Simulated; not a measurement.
# AgNMn3, revPBE0: a self-consistent calculation at fixed positions

Program: an electronic-structure code (development build), plane waves with its own PAW datasets. The cell matches entry 1509463 of the Crystallography Open Database, at 1.003 times its volume per atom.

## Input

Lengths are in Å, energies in eV and positions fractional. Keys for the starting density, mixing and convergence are left out.

```yaml
crystal:
  lattice:
    - [4.023467, 0.0, 0.0]
    - [0.0, 4.023467, 0.0]
    - [0.0, 0.0, 4.023467]
  atoms:
    - { symbol: Ag, position: [0.0, 0.0, 0.0] }
    - { symbol: "N", position: [0.5, 0.5, 0.5] }
    - { symbol: Mn, position: [0.0, 0.5, 0.5] }
    - { symbol: Mn, position: [0.5, 0.0, 0.5] }
    - { symbol: Mn, position: [0.5, 0.5, 0.0] }
kpoints:
  mp_grid: { grid: [3, 3, 3], shift: [0, 0, 0] }
magnetization:
  spin_polarized: false
scf:
  occupations: { method: fermi_dirac, width: 0.0784 }
hamiltonian:
  pseudopotentials: { kind: paw }
  xc: revpbe0
basis:
  ecutwfc: 420
```

## Result

The hybrid ran on the mesh above. Its free energy and density were then corrected to a 5×5×5 mesh, by adding the change that a revPBE run showed between the two meshes.

- Free energy: -19676.5471 eV per cell, -3935.3094 eV per atom (its zero depends on the PAW datasets)
- Valence electrons: 69
- k-points at the start of the run: 4
- Spin: not polarised

Electrons near each atom are the smooth valence density's integral over a sphere (radii in Å: Ag 1.40, N 1.02, Mn 1.40). The spheres may overlap, only waves up to 11 Å⁻¹ are summed, and the values aren't ionic charges.

| Atom | Electrons |
|---|---|
| Ag 1 | 18.22 |
| N 2 | 4.99 |
| Mn 3 | 14.62 |
| Mn 4 | 14.62 |
| Mn 5 | 14.62 |

Long-wave Fourier components of the smooth valence density, as its integral over the cell times exp(-iG·r), in electrons:

| h k l | d, Å | Re | Im |
|---|---|---|---|
| 0 0 1 | 4.024 | -0.95 | 0.00 |
| 0 1 0 | 4.024 | -0.95 | 0.00 |
| 1 0 0 | 4.024 | -0.95 | 0.00 |
| 0 1 1 | 2.845 | 5.26 | 0.00 |
| 0 1 -1 | 2.845 | 5.26 | 0.00 |
| 1 0 1 | 2.845 | 5.26 | 0.00 |
| 1 0 -1 | 2.845 | 5.26 | 0.00 |
| 1 1 0 | 2.845 | 5.26 | 0.00 |
| 1 -1 0 | 2.845 | 5.26 | 0.00 |
| 1 1 1 | 2.323 | 33.2 | 0.00 |
| 1 1 -1 | 2.323 | 33.2 | 0.00 |
| 1 -1 1 | 2.323 | 33.2 | 0.00 |
| 1 -1 -1 | 2.323 | 33.2 | 0.00 |
| 0 0 2 | 2.012 | 33.1 | 0.00 |

This state isn't known to be the ground state.
